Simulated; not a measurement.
# S8Na4As4, r2SCAN: a self-consistent calculation at fixed positions

Program: an electronic-structure code (development build), plane waves with its own PAW datasets. The cell is strained, with displaced atoms. It was generated, and needn't be a real material.

## Input

Lengths are in Å, energies in eV and positions fractional. Keys for the starting density, mixing and convergence are left out.

```yaml
crystal:
  lattice:
    - [4.363632, -0.169278, 4.348253]
    - [-0.029024, 11.226839, -0.432676]
    - [-3.714777, -0.14904, 4.142647]
  atoms:
    - { symbol: S, position: [0.591153, 0.131692, 0.240833] }
    - { symbol: S, position: [0.404491, 0.621016, 0.269014] }
    - { symbol: S, position: [0.408955, 0.876018, 0.772364] }
    - { symbol: S, position: [0.601456, 0.382762, 0.728611] }
    - { symbol: Na, position: [0.514061, 0.120917, 0.732121] }
    - { symbol: Na, position: [0.493086, 0.622509, 0.776545] }
    - { symbol: Na, position: [0.48841, 0.870857, 0.277678] }
    - { symbol: Na, position: [0.504756, 0.37781, 0.225651] }
    - { symbol: S, position: [0.027475, 0.157394, 0.618383] }
    - { symbol: S, position: [0.985862, 0.662104, 0.867537] }
    - { symbol: S, position: [0.976078, 0.84089, 0.349483] }
    - { symbol: S, position: [0.019064, 0.340814, 0.14082] }
    - { symbol: As, position: [0.960114, 0.144991, 0.219946] }
    - { symbol: As, position: [0.046432, 0.637655, 0.281867] }
    - { symbol: As, position: [0.03943, 0.859106, 0.784427] }
    - { symbol: As, position: [0.972071, 0.362797, 0.727235] }
kpoints:
  mp_grid: { grid: [3, 2, 3], shift: [0.5, 0.0, 0.5] }
magnetization:
  spin_polarized: false
scf:
  occupations: { method: fermi_dirac, width: 0.0738 }
  lower_state_search: "off"
hamiltonian:
  pseudopotentials: { kind: paw }
  xc: r2scan
basis:
  ecutwfc: 500
```

## Result

- Free energy: -32670.1547 eV per cell, -2041.8847 eV per atom (its zero depends on the PAW datasets)
- Energy extrapolated to zero smearing: -32670.1547 eV per cell
- Valence electrons: 144
- k-points at the start of the run: 10
- Spin: not polarised

Electrons near each atom are the smooth valence density's integral over a sphere (radii in Å: S 1.32, Na 1.40, As 1.40). The spheres may overlap, only waves up to 11 Å⁻¹ are summed, and the values aren't ionic charges.

| Atom | Electrons |
|---|---|
| S 1 | 5.34 |
| S 2 | 5.37 |
| S 3 | 5.34 |
| S 4 | 5.30 |
| Na 5 | 8.25 |
| Na 6 | 8.25 |
| Na 7 | 8.25 |
| Na 8 | 8.25 |
| S 9 | 5.32 |
| S 10 | 5.34 |
| S 11 | 5.26 |
| S 12 | 5.36 |
| As 13 | 14.11 |
| As 14 | 13.99 |
| As 15 | 13.96 |
| As 16 | 13.91 |

Long-wave Fourier components of the smooth valence density, as the integral over the cell of the density times exp(-iG·r), in electrons:

| h k l | d, Å | Re | Im |
|---|---|---|---|
| 0 1 0 | 11.203 | -1.25 | 0.12 |
| 1 0 0 | 6.145 | 21.9 | -1.53 |
| 0 2 0 | 5.601 | -16.9 | 0.19 |
| 0 0 1 | 5.551 | 0.74 | -0.75 |
| 1 -1 0 | 5.514 | -16.6 | 1.45 |
| 1 1 0 | 5.270 | 15.8 | 0.24 |
| 0 1 -1 | 5.078 | -1.41 | 0.07 |
| 0 1 1 | 4.876 | -2.89 | 0.72 |
| 1 -2 0 | 4.255 | -16.2 | -0.45 |
| 1 0 1 | 4.227 | 0.32 | -0.05 |
| 1 -1 1 | 4.057 | 15.0 | -0.51 |
| 0 2 -1 | 4.047 | 20.2 | -1.03 |
| 1 2 0 | 4.033 | -15.1 | 0.63 |
| 1 0 -1 | 4.020 | 0.88 | 0.36 |

This state isn't known to be the ground state.
